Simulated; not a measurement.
# TlLu3, HSE06: a self-consistent calculation at fixed positions

Program: an electronic-structure code (development build), plane waves with its own PAW datasets. The cell is a known structure type with other elements put in, at an estimated volume. It was generated, and needn't be a real material.

## Input

Lengths are in Å, energies in eV and positions fractional. Keys for the starting density, mixing and convergence are left out.

```yaml
crystal:
  lattice:
    - [0.0, 3.872796, 3.872796]
    - [3.872796, 0.0, 3.872796]
    - [3.872796, 3.872796, 0.0]
  atoms:
    - { symbol: Tl, position: [0.0, 0.0, 0.0] }
    - { symbol: Lu, position: [0.25, 0.25, 0.25] }
    - { symbol: Lu, position: [0.75, 0.75, 0.75] }
    - { symbol: Lu, position: [0.5, 0.5, 0.5] }
kpoints:
  mp_grid: { grid: [2, 2, 2], shift: [0, 0, 0] }
magnetization:
  spin_polarized: false
scf:
  occupations: { method: methfessel_paxton, width: 0.1723 }
hamiltonian:
  pseudopotentials: { kind: paw }
  xc: hse06
basis:
  ecutwfc: 420
```

## Result

The hybrid ran on the mesh above. Its free energy and density were then corrected to a 4×4×4 mesh, by adding the change that a PBE run showed between the two meshes.

- Free energy: -55644.0963 eV per cell, -13911.0241 eV per atom (its zero depends on the PAW datasets)
- Valence electrons: 88
- k-points at the start of the run: 3
- Spin: not polarised

Electrons near each atom are the smooth valence density's integral over a sphere (radii in Å: Tl 1.40, Lu 1.40). The spheres may overlap, only waves up to 11 Å⁻¹ are summed, and the values aren't ionic charges.

| Atom | Electrons |
|---|---|
| Tl 1 | 11.31 |
| Lu 2 | 22.76 |
| Lu 3 | 22.76 |
| Lu 4 | 22.83 |

Long-wave Fourier components of the smooth valence density, as its integral over the cell times exp(-iG·r), in electrons:

| h k l | d, Å | Re | Im |
|---|---|---|---|
| 0 0 1 | 4.472 | -10.9 | 0.00 |
| 0 1 0 | 4.472 | -10.9 | 0.00 |
| 1 0 0 | 4.472 | -10.9 | 0.00 |
| 1 1 1 | 4.472 | -10.9 | 0.00 |
| 0 1 1 | 3.873 | -10.7 | 0.00 |
| 1 0 1 | 3.873 | -10.7 | 0.00 |
| 1 1 0 | 3.873 | -10.7 | 0.00 |
| 0 1 -1 | 2.739 | 54.7 | 0.00 |
| 1 0 -1 | 2.739 | 54.7 | 0.00 |
| 1 1 2 | 2.739 | 54.7 | 0.00 |
| 1 2 1 | 2.739 | 54.7 | 0.00 |
| 1 -1 0 | 2.739 | 54.7 | 0.00 |
| 2 1 1 | 2.739 | 54.7 | 0.00 |
| 0 1 2 | 2.335 | -9.58 | 0.00 |

This state isn't known to be the ground state.
